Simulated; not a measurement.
# AgLa, a composed functional: a self-consistent calculation at fixed positions

Program: an electronic-structure code (development build), plane waves with its own PAW datasets. The cell is a known structure type with other elements put in, at an estimated volume. It was generated, and needn't be a real material.

## Input

Lengths are in Å, energies in eV and positions fractional. Keys for the starting density, mixing and convergence are left out.

```yaml
crystal:
  lattice:
    - [3.739873, 0.0, 0.0]
    - [0.0, 3.739873, 0.0]
    - [0.0, 0.0, 3.739873]
  atoms:
    - { symbol: Ag, position: [0.0, 0.0, 0.0] }
    - { symbol: La, position: [0.5, 0.5, 0.5] }
kpoints:
  mp_grid: { grid: [5, 5, 5], shift: [0.5, 0.5, 0.5] }
magnetization:
  spin_polarized: false
scf:
  occupations: { method: fermi_dirac }
  lower_state_search: "off"
hamiltonian:
  pseudopotentials: { kind: paw }
  xc: { exchange: { rpbe: 0.25, b88: 0.75 }, correlation: pbe }
basis:
  ecutwfc: 420
```

## Result

- Free energy: -13877.6050 eV per cell, -6938.8025 eV per atom (its zero depends on the PAW datasets)
- Energy extrapolated to zero smearing: -13877.5667 eV per cell
- Valence electrons: 30
- k-points at the start of the run: 10
- Spin: not polarised

Electrons near each atom are the smooth valence density's integral over a sphere (radii in Å: Ag 1.40, La 1.40). The spheres may overlap, only waves up to 11 Å⁻¹ are summed, and the values aren't ionic charges.

| Atom | Electrons |
|---|---|
| Ag 1 | 18.13 |
| La 2 | 8.23 |

Long-wave Fourier components of the smooth valence density, as its integral over the cell times exp(-iG·r), in electrons:

| h k l | d, Å | Re | Im |
|---|---|---|---|
| 0 0 1 | 3.740 | 9.02 | 0.00 |
| 0 1 0 | 3.740 | 9.02 | 0.00 |
| 1 0 0 | 3.740 | 9.02 | 0.00 |
| 0 1 1 | 2.644 | 14.5 | 0.00 |
| 0 1 -1 | 2.644 | 14.5 | 0.00 |
| 1 0 1 | 2.644 | 14.5 | 0.00 |
| 1 0 -1 | 2.644 | 14.5 | 0.00 |
| 1 1 0 | 2.644 | 14.5 | 0.00 |
| 1 -1 0 | 2.644 | 14.5 | 0.00 |
| 1 1 1 | 2.159 | 7.19 | 0.00 |
| 1 1 -1 | 2.159 | 7.19 | 0.00 |
| 1 -1 1 | 2.159 | 7.19 | 0.00 |
| 1 -1 -1 | 2.159 | 7.19 | 0.00 |
| 0 0 2 | 1.870 | 8.56 | 0.00 |

This state isn't known to be the ground state.
